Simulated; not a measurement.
# Fe2O4Tl2, PBE: a self-consistent calculation at fixed positions

Program: an electronic-structure code (development build), plane waves with its own PAW datasets. The cell is strained, with displaced atoms. It was generated, and needn't be a real material.

## Input

Lengths are in Å, energies in eV and positions fractional. Keys for the starting density, mixing and convergence are left out.

```yaml
crystal:
  lattice:
    - [5.5907, 0.128499, -0.064514]
    - [-2.684067, 4.63474, -0.099318]
    - [-0.130823, -3.26603, 4.961701]
  atoms:
    - { symbol: Fe, position: [0.381537, 0.734439, 0.114828] }
    - { symbol: Fe, position: [0.632412, 0.257338, 0.89142] }
    - { symbol: O, position: [0.524284, 0.005076, 0.475632] }
    - { symbol: O, position: [0.482297, 0.016275, 0.026375] }
    - { symbol: O, position: [0.985397, 0.478899, 0.998048] }
    - { symbol: O, position: [0.469492, 0.468883, 0.9721] }
    - { symbol: Tl, position: [0.117407, 0.212315, 0.325758] }
    - { symbol: Tl, position: [0.842809, 0.767985, 0.623935] }
kpoints:
  mp_grid: { grid: [4, 5, 4], shift: [0.5, 0.5, 0.5] }
magnetization:
  spin_polarized: true
scf:
  occupations: { method: fermi_dirac }
hamiltonian:
  pseudopotentials: { kind: paw }
  xc: pbe
basis:
  ecutwfc: 420
```

## Result

- Free energy: -34115.2487 eV per cell, -4264.4061 eV per atom (its zero depends on the PAW datasets)
- Energy extrapolated to zero smearing: -34115.2129 eV per cell
- Valence electrons: 82
- k-points at the start of the run: 40
- Spin: collinear
- Total spin moment of the cell: about 0.0 μB

Electrons near each atom are the smooth valence density's integral over a sphere (radii in Å: Fe 1.40, O 0.95, Tl 1.40). The spheres may overlap, only waves up to 11 Å⁻¹ are summed, and the values aren't ionic charges. The spin moments are the program's own, from other spheres that don't overlap.

| Atom | Electrons | Spin moment, μB |
|---|---|---|
| Fe 1 | 18.28 | -2.30 |
| Fe 2 | 17.84 | 2.41 |
| O 3 | 5.64 | -0.04 |
| O 4 | 5.81 | 0.00 |
| O 5 | 5.83 | 0.04 |
| O 6 | 5.94 | -0.01 |
| Tl 7 | 11.13 | 0.00 |
| Tl 8 | 11.14 | -0.02 |

Long-wave Fourier components of the smooth valence density, as its integral over the cell times exp(-iG·r), in electrons:

| h k l | d, Å | Re | Im |
|---|---|---|---|
| 0 0 1 | 4.867 | 20.1 | -2.95 |
| 1 0 0 | 4.579 | -17.2 | 2.10 |
| 0 1 -1 | 4.538 | -16.3 | -1.54 |
| 1 -1 0 | 4.466 | -11.9 | 1.94 |
| 1 0 -1 | 4.159 | 1.97 | -2.77 |
| 1 -1 1 | 3.972 | -2.14 | 0.59 |
| 0 1 0 | 3.852 | 1.30 | -2.23 |
| 0 1 -2 | 2.960 | -35.5 | 1.66 |
| 1 -1 -1 | 2.871 | -33.7 | -1.11 |
| 1 0 1 | 2.863 | -34.1 | -3.12 |
| 2 -1 0 | 2.793 | 33.0 | -1.02 |
| 1 1 -1 | 2.783 | 34.0 | -1.76 |
| 1 -2 1 | 2.677 | 32.4 | -1.51 |
| 1 0 -2 | 2.562 | -5.62 | 2.91 |

This state isn't known to be the ground state.
